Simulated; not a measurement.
# F6CdPt, Hartree-Fock: a self-consistent calculation at fixed positions

Program: an electronic-structure code (development build), plane waves with its own PAW datasets. The cell matches entry 1536607 of the Crystallography Open Database, at 1.038 times its volume per atom.

## Input

Lengths are in Å, energies in eV and positions fractional. Keys for the starting density, mixing and convergence are left out.

```yaml
crystal:
  lattice:
    - [5.181675, 0.0, 0.0]
    - [-2.590838, 4.487464, 0.0]
    - [-2.590838, 1.495821, 4.934974]
  atoms:
    - { symbol: F, position: [0.248, 0.085, 0.787] }
    - { symbol: F, position: [0.915, 0.376, 0.787] }
    - { symbol: F, position: [0.624, 0.752, 0.787] }
    - { symbol: F, position: [0.752, 0.915, 0.213] }
    - { symbol: F, position: [0.085, 0.624, 0.213] }
    - { symbol: F, position: [0.376, 0.248, 0.213] }
    - { symbol: Cd, position: [0.5, 0.5, 0.5] }
    - { symbol: Pt, position: [0.0, 0.0, 0.0] }
kpoints:
  mp_grid: { grid: [3, 3, 2], shift: [0, 0, 0] }
magnetization:
  spin_polarized: false
scf:
  occupations: { method: fermi_dirac }
hamiltonian:
  pseudopotentials: { kind: paw }
  xc: hf
basis:
  ecutwfc: 420
```

## Result

The hybrid ran on the mesh above. Its free energy and density were then corrected to a 4×4×4 mesh, by adding the change that a PBE run showed between the two meshes.

- Free energy: -25385.3909 eV per cell, -3173.1739 eV per atom (its zero depends on the PAW datasets)
- Valence electrons: 80
- k-points at the start of the run: 10
- Spin: not polarised

Electrons near each atom are the smooth valence density's integral over a sphere (radii in Å: F 0.96, Cd 1.40, Pt 1.40). The spheres may overlap, only waves up to 11 Å⁻¹ are summed, and the values aren't ionic charges.

| Atom | Electrons |
|---|---|
| F 1 | 6.86 |
| F 2 | 6.86 |
| F 3 | 6.86 |
| F 4 | 6.86 |
| F 5 | 6.86 |
| F 6 | 6.86 |
| Cd 7 | 18.43 |
| Pt 8 | 17.38 |

Long-wave Fourier components of the smooth valence density, as its integral over the cell times exp(-iG·r), in electrons:

| h k l | d, Å | Re | Im |
|---|---|---|---|
| 0 0 1 | 4.935 | 6.49 | 0.00 |
| 1 0 0 | 4.295 | -0.68 | 0.00 |
| 0 1 0 | 4.295 | -0.68 | 0.00 |
| 1 -1 -1 | 4.295 | -0.68 | 0.00 |
| 1 0 -1 | 3.837 | 30.6 | 0.00 |
| 1 -1 0 | 3.837 | 30.6 | 0.00 |
| 0 1 1 | 3.837 | 30.6 | 0.00 |
| 1 0 1 | 2.855 | 21.2 | 0.00 |
| 0 1 -1 | 2.855 | 21.2 | 0.00 |
| 1 -1 -2 | 2.855 | 21.2 | 0.00 |
| 1 1 0 | 2.591 | 6.43 | 0.00 |
| 1 -2 -1 | 2.591 | 6.43 | 0.00 |
| 2 -1 -1 | 2.591 | 6.43 | 0.00 |
| 1 0 -2 | 2.471 | -3.68 | 0.00 |

This state isn't known to be the ground state.
